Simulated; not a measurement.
# In2AuGe4, a composed functional: a self-consistent calculation at fixed positions

Program: an electronic-structure code (development build), plane waves with its own PAW datasets. The cell is a known structure type with other elements put in, at an estimated volume. It was generated, and needn't be a real material.

## Input

Lengths are in Å, energies in eV and positions fractional. Keys for the starting density, mixing and convergence are left out.

```yaml
crystal:
  lattice:
    - [0.0, 5.365433, 0.0]
    - [5.365433, 0.0, 0.0]
    - [2.682717, 2.682717, -5.364566]
  atoms:
    - { symbol: In, position: [0.75, 0.25, 0.5] }
    - { symbol: Au, position: [0.0, 0.0, 0.0] }
    - { symbol: Ge, position: [0.365, 0.405, 0.73] }
    - { symbol: Ge, position: [0.595, 0.095, 0.27] }
    - { symbol: Ge, position: [0.905, 0.865, 0.73] }
    - { symbol: Ge, position: [0.135, 0.635, 0.27] }
    - { symbol: In, position: [0.5, 0.5, 0.0] }
kpoints:
  mp_grid: { grid: [2, 2, 2], shift: [0, 0, 0] }
magnetization:
  spin_polarized: false
scf:
  occupations: { method: gaussian, width: 0.0655 }
hamiltonian:
  pseudopotentials: { kind: paw }
  xc: { exchange: pbesol, correlation: pbesol, exx: { coeff: 0.193 } }
basis:
  ecutwfc: 420
```

## Result

The hybrid ran on the mesh above. Its free energy and density were then corrected to a 4×4×4 mesh, by adding the change that a PBEsol run showed between the two meshes.

- Free energy: -41171.8287 eV per cell, -5881.6898 eV per atom (its zero depends on the PAW datasets)
- Valence electrons: 101
- k-points at the start of the run: 4
- Spin: not polarised

Electrons near each atom are the smooth valence density's integral over a sphere (radii in Å: In 1.40, Au 1.40, Ge 1.40). The spheres may overlap, only waves up to 11 Å⁻¹ are summed, and the values aren't ionic charges.

| Atom | Electrons |
|---|---|
| In 1 | 12.03 |
| Au 2 | 18.16 |
| Ge 3 | 13.11 |
| Ge 4 | 13.11 |
| Ge 5 | 13.11 |
| Ge 6 | 13.11 |
| In 7 | 11.98 |

Long-wave Fourier components of the smooth valence density, as its integral over the cell times exp(-iG·r), in electrons:

| h k l | d, Å | Re | Im |
|---|---|---|---|
| 0 0 1 | 5.365 | 10.0 | 0.00 |
| 0 1 1 | 4.799 | 5.29 | 5.77 |
| 1 0 1 | 4.799 | 5.29 | -5.77 |
| 0 1 0 | 4.799 | 5.29 | -5.77 |
| 1 0 0 | 4.799 | 5.29 | 5.77 |
| 1 1 1 | 3.794 | 13.2 | 0.00 |
| 1 -1 0 | 3.794 | 13.2 | 0.00 |
| 1 1 2 | 3.098 | 27.6 | -38.3 |
| 1 -1 1 | 3.098 | 27.6 | 38.3 |
| 1 -1 -1 | 3.098 | 27.6 | -38.3 |
| 1 1 0 | 3.098 | 27.6 | 38.3 |
| 0 1 2 | 2.976 | 4.06 | -10.3 |
| 1 0 2 | 2.976 | 4.06 | 10.3 |
| 0 1 -1 | 2.976 | 4.06 | 10.3 |

This state isn't known to be the ground state.
